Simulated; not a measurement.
# Ba2Zn2Cl2, PBE: a self-consistent calculation at fixed positions

Program: an electronic-structure code (development build), plane waves with its own PAW datasets. The cell is a known structure type with other elements put in, at an estimated volume. It was generated, and needn't be a real material.

## Input

Lengths are in Å, energies in eV and positions fractional. Keys for the starting density, mixing and convergence are left out.

```yaml
crystal:
  lattice:
    - [4.533668, 0.0, 0.0]
    - [0.0, 4.533668, 0.0]
    - [0.0, 0.0, 7.407322]
  atoms:
    - { symbol: Ba, position: [0.0, 0.5, 0.215] }
    - { symbol: Ba, position: [0.5, 0.0, 0.785] }
    - { symbol: Zn, position: [0.0, 0.0, 0.0] }
    - { symbol: Zn, position: [0.5, 0.5, 0.0] }
    - { symbol: Cl, position: [0.0, 0.5, 0.65] }
    - { symbol: Cl, position: [0.5, 0.0, 0.35] }
kpoints:
  mp_grid: { grid: [4, 4, 3], shift: [0.0, 0.0, 0.5] }
magnetization:
  spin_polarized: false
scf:
  occupations: { method: fermi_dirac, width: 0.037 }
  lower_state_search: "off"
hamiltonian:
  pseudopotentials: { kind: paw }
  xc: pbe
basis:
  ecutwfc: 420
```

## Result

- Free energy: -20699.0040 eV per cell, -3449.8340 eV per atom (its zero depends on the PAW datasets)
- Energy extrapolated to zero smearing: -20698.9875 eV per cell
- Valence electrons: 58
- k-points at the start of the run: 12
- Spin: not polarised

Electrons near each atom are the smooth valence density's integral over a sphere (radii in Å: Ba 1.40, Zn 1.40, Cl 1.28). The spheres may overlap, only waves up to 11 Å⁻¹ are summed, and the values aren't ionic charges.

| Atom | Electrons |
|---|---|
| Ba 1 | 7.54 |
| Ba 2 | 7.54 |
| Zn 3 | 11.37 |
| Zn 4 | 11.37 |
| Cl 5 | 6.19 |
| Cl 6 | 6.19 |

Long-wave Fourier components of the smooth valence density, as its integral over the cell times exp(-iG·r), in electrons:

| h k l | d, Å | Re | Im |
|---|---|---|---|
| 0 0 1 | 7.407 | 18.6 | 0.00 |
| 0 1 1 | 3.867 | 0.00 | 2.19 |
| 0 1 -1 | 3.867 | 0.00 | -2.19 |
| 1 0 1 | 3.867 | 0.00 | -2.19 |
| 1 0 -1 | 3.867 | 0.00 | 2.19 |
| 0 0 2 | 3.704 | 7.67 | 0.00 |
| 1 1 0 | 3.206 | 1.90 | 0.00 |
| 1 -1 0 | 3.206 | 1.90 | 0.00 |
| 1 1 1 | 2.942 | 19.3 | 0.00 |
| 1 1 -1 | 2.942 | 19.3 | 0.00 |
| 1 -1 1 | 2.942 | 19.3 | 0.00 |
| 1 -1 -1 | 2.942 | 19.3 | 0.00 |
| 0 1 2 | 2.868 | 0.00 | 8.90 |
| 0 1 -2 | 2.868 | 0.00 | -8.90 |

This state isn't known to be the ground state.
